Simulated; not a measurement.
# Na3F3O3Mo, r2SCAN: a self-consistent calculation at fixed positions

Program: an electronic-structure code (development build), plane waves with its own PAW datasets. The cell is strained, with displaced atoms. It was generated, and needn't be a real material.

## Input

Lengths are in Å, energies in eV and positions fractional. Keys for the starting density, mixing and convergence are left out.

```yaml
crystal:
  lattice:
    - [-0.019935, -3.136056, 4.778322]
    - [2.823419, -1.673305, -4.787293]
    - [6.029199, 0.001361, -0.024224]
  atoms:
    - { symbol: Na, position: [0.212087, 0.473719, 0.320443] }
    - { symbol: F, position: [0.842824, 0.952389, 0.667191] }
    - { symbol: F, position: [0.383026, 0.211346, 0.694211] }
    - { symbol: F, position: [0.134068, 0.499348, 0.702713] }
    - { symbol: O, position: [0.268184, 0.163706, 0.143442] }
    - { symbol: O, position: [0.666516, 0.943457, 0.151535] }
    - { symbol: O, position: [0.887, 0.589331, 0.156614] }
    - { symbol: Mo, position: [0.990114, 0.971119, 0.023946] }
    - { symbol: Na, position: [0.735882, 0.477647, 0.812652] }
    - { symbol: Na, position: [0.551937, 0.063575, 0.44257] }
kpoints:
  mp_grid: { grid: [4, 5, 4], shift: [0.5, 0.5, 0.5] }
magnetization:
  spin_polarized: false
scf:
  occupations: { method: fermi_dirac, width: 0.0154 }
  lower_state_search: "off"
hamiltonian:
  pseudopotentials: { kind: paw }
  xc: r2scan
total_charge: 1
basis:
  ecutwfc: 500
```

## Result

- Free energy: -13578.6532 eV per cell, -1357.8653 eV per atom (its zero depends on the PAW datasets)
- Energy extrapolated to zero smearing: -13578.6429 eV per cell
- Valence electrons: 79
- k-points at the start of the run: 40
- Spin: not polarised

Electrons near each atom are the smooth valence density's integral over a sphere (radii in Å: Na 1.40, F 0.96, O 0.95, Mo 1.40). The spheres may overlap, only waves up to 11 Å⁻¹ are summed, and the values aren't ionic charges.

| Atom | Electrons |
|---|---|
| Na 1 | 8.34 |
| F 2 | 6.68 |
| F 3 | 6.66 |
| F 4 | 6.64 |
| O 5 | 5.62 |
| O 6 | 5.53 |
| O 7 | 5.82 |
| Mo 8 | 13.64 |
| Na 9 | 8.44 |
| Na 10 | 8.37 |

Long-wave Fourier components of the smooth valence density, as its integral over the cell times exp(-iG·r), in electrons:

| h k l | d, Å | Re | Im |
|---|---|---|---|
| 0 0 1 | 4.935 | 4.89 | 0.64 |
| 1 -1 0 | 4.777 | 7.12 | -1.68 |
| 0 1 1 | 4.712 | 7.66 | -0.30 |
| 1 0 0 | 4.540 | 7.71 | 2.31 |
| 1 -1 -1 | 4.162 | 7.40 | -13.0 |
| 1 0 1 | 4.123 | 7.74 | 6.52 |
| 0 1 0 | 4.020 | 5.72 | -7.47 |
| 0 1 2 | 3.011 | 22.4 | -9.64 |
| 1 -1 1 | 2.987 | 20.0 | -5.74 |
| 1 -2 -1 | 2.900 | 14.2 | -1.07 |
| 1 0 -1 | 2.883 | 16.7 | 4.23 |
| 2 -1 0 | 2.854 | 16.6 | 2.87 |
| 1 1 1 | 2.780 | 10.3 | -4.63 |
| 1 0 2 | 2.571 | -0.38 | -3.87 |

This state isn't known to be the ground state.
